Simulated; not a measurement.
# Cu2Al2Br8, PBE: a self-consistent calculation at fixed positions

Program: an electronic-structure code (development build), plane waves with its own PAW datasets. The cell matches entry 4322712 of the Crystallography Open Database, at 0.985 times its volume per atom.

## Input

Lengths are in Å, energies in eV and positions fractional. Keys for the starting density, mixing and convergence are left out.

```yaml
crystal:
  lattice:
    - [5.703607, 0.0, 0.0]
    - [0.0, 5.703607, 0.0]
    - [0.0, 0.0, 10.551888]
  atoms:
    - { symbol: Cu, position: [0.5, 0.5, 0.5] }
    - { symbol: Cu, position: [0.5, 0.5, 0.0] }
    - { symbol: Al, position: [0.5, 0.0, 0.25] }
    - { symbol: Al, position: [0.0, 0.5, 0.75] }
    - { symbol: Br, position: [0.74091, 0.22883, 0.37257] }
    - { symbol: Br, position: [0.22883, 0.25909, 0.62743] }
    - { symbol: Br, position: [0.25909, 0.77117, 0.37257] }
    - { symbol: Br, position: [0.77117, 0.74091, 0.62743] }
    - { symbol: Br, position: [0.74091, 0.77117, 0.12743] }
    - { symbol: Br, position: [0.22883, 0.74091, 0.87257] }
    - { symbol: Br, position: [0.25909, 0.22883, 0.12743] }
    - { symbol: Br, position: [0.77117, 0.25909, 0.87257] }
kpoints:
  mp_grid: { grid: [3, 3, 2], shift: [0.0, 0.0, 0.5] }
magnetization:
  spin_polarized: false
scf:
  occupations: { method: fermi_dirac }
  lower_state_search: "off"
hamiltonian:
  pseudopotentials: { kind: paw }
  xc: pbe
basis:
  ecutwfc: 420
```

## Result

- Free energy: -36600.8848 eV per cell, -3050.0737 eV per atom (its zero depends on the PAW datasets)
- Energy extrapolated to zero smearing: -36600.8848 eV per cell
- Valence electrons: 100
- k-points at the start of the run: 3
- Spin: not polarised

Electrons near each atom are the smooth valence density's integral over a sphere (radii in Å: Cu 1.40, Al 1.40, Br 1.40). The spheres may overlap, only waves up to 11 Å⁻¹ are summed, and the values aren't ionic charges.

| Atom | Electrons |
|---|---|
| Cu 1 | 18.43 |
| Cu 2 | 18.43 |
| Al 3 | 2.53 |
| Al 4 | 2.53 |
| Br 5 | 6.17 |
| Br 6 | 6.17 |
| Br 7 | 6.17 |
| Br 8 | 6.17 |
| Br 9 | 6.17 |
| Br 10 | 6.17 |
| Br 11 | 6.17 |
| Br 12 | 6.17 |

Long-wave Fourier components of the smooth valence density, as its integral over the cell times exp(-iG·r), in electrons:

| h k l | d, Å | Re | Im |
|---|---|---|---|
| 0 1 0 | 5.704 | -33.2 | 0.00 |
| 1 0 0 | 5.704 | -33.2 | 0.00 |
| 0 0 2 | 5.276 | 29.8 | 0.00 |
| 0 1 1 | 5.018 | 0.00 | -5.79 |
| 0 1 -1 | 5.018 | 0.00 | 5.79 |
| 1 0 1 | 5.018 | 0.00 | 5.79 |
| 1 0 -1 | 5.018 | 0.00 | -5.79 |
| 1 1 0 | 4.033 | 30.1 | 0.00 |
| 1 -1 0 | 4.033 | 30.1 | 0.00 |
| 0 1 2 | 3.873 | -31.9 | 0.00 |
| 0 1 -2 | 3.873 | -31.9 | 0.00 |
| 1 0 2 | 3.873 | -31.9 | 0.00 |
| 1 0 -2 | 3.873 | -31.9 | 0.00 |
| 1 1 2 | 3.204 | 31.2 | 25.3 |

This state isn't known to be the ground state.
